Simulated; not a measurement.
# Sm2Al4Ge3, PBE: a self-consistent calculation at fixed positions

Program: an electronic-structure code (development build), plane waves with its own PAW datasets. The cell is a crystal's, with a point defect. It was generated, and needn't be a real material.

## Input

Lengths are in Å, energies in eV and positions fractional. Keys for the starting density, mixing and convergence are left out.

```yaml
crystal:
  lattice:
    - [6.592064, 3.90395, -0.035899]
    - [-2.141901, 3.807901, 0.032853]
    - [-0.055, 0.028941, 6.863134]
  atoms:
    - { symbol: Sm, position: [0.005289, 0.967632, 0.981704] }
    - { symbol: Sm, position: [0.509333, 0.545728, 0.01381] }
    - { symbol: Al, position: [0.160622, 0.496741, 0.649894] }
    - { symbol: Al, position: [0.657034, 0.975993, 0.639455] }
    - { symbol: Al, position: [0.311233, 0.003281, 0.351452] }
    - { symbol: Al, position: [0.857064, 0.529185, 0.370006] }
    - { symbol: Ge, position: [0.158818, 0.515635, 0.259438] }
    - { symbol: Ge, position: [0.682429, 0.9836, 0.265113] }
    - { symbol: Ge, position: [0.318505, 0.008387, 0.702156] }
kpoints:
  mp_grid: { grid: [3, 4, 3], shift: [0.0, 0.0, 0.0] }
magnetization:
  spin_polarized: false
scf:
  occupations: { method: fermi_dirac }
  lower_state_search: "off"
hamiltonian:
  pseudopotentials: { kind: paw }
  xc: pbe
basis:
  ecutwfc: 420
```

## Result

- Free energy: -31516.5385 eV per cell, -3501.8376 eV per atom (its zero depends on the PAW datasets)
- Energy extrapolated to zero smearing: -31515.6653 eV per cell
- Valence electrons: 86
- k-points at the start of the run: 19
- Spin: not polarised

Electrons near each atom are the smooth valence density's integral over a sphere (radii in Å: Sm 1.40, Al 1.40, Ge 1.40). The spheres may overlap, only waves up to 11 Å⁻¹ are summed, and the values aren't ionic charges.

| Atom | Electrons |
|---|---|
| Sm 1 | 13.67 |
| Sm 2 | 13.64 |
| Al 3 | 2.03 |
| Al 4 | 1.85 |
| Al 5 | 2.08 |
| Al 6 | 1.97 |
| Ge 7 | 13.16 |
| Ge 8 | 13.05 |
| Ge 9 | 13.17 |

Long-wave Fourier components of the smooth valence density, as its integral over the cell times exp(-iG·r), in electrons:

| h k l | d, Å | Re | Im |
|---|---|---|---|
| 1 0 0 | 7.659 | -3.19 | -11.0 |
| 0 0 1 | 6.862 | 16.2 | -12.9 |
| 1 0 -1 | 5.136 | -9.97 | 7.26 |
| 1 0 1 | 5.086 | 12.5 | -1.08 |
| 0 1 0 | 4.367 | 11.8 | 7.78 |
| 1 1 0 | 3.831 | 2.15 | 7.75 |
| 2 0 0 | 3.830 | 0.19 | -12.1 |
| 1 -1 0 | 3.758 | 4.26 | 8.63 |
| 0 1 1 | 3.710 | -0.54 | 17.1 |
| 0 1 -1 | 3.659 | -6.04 | -7.35 |
| 0 0 2 | 3.431 | -10.9 | -2.27 |
| 2 0 -1 | 3.358 | 45.2 | -7.72 |
| 1 1 1 | 3.357 | 46.1 | 5.27 |
| 1 1 -1 | 3.333 | -3.07 | -5.70 |

This state isn't known to be the ground state.
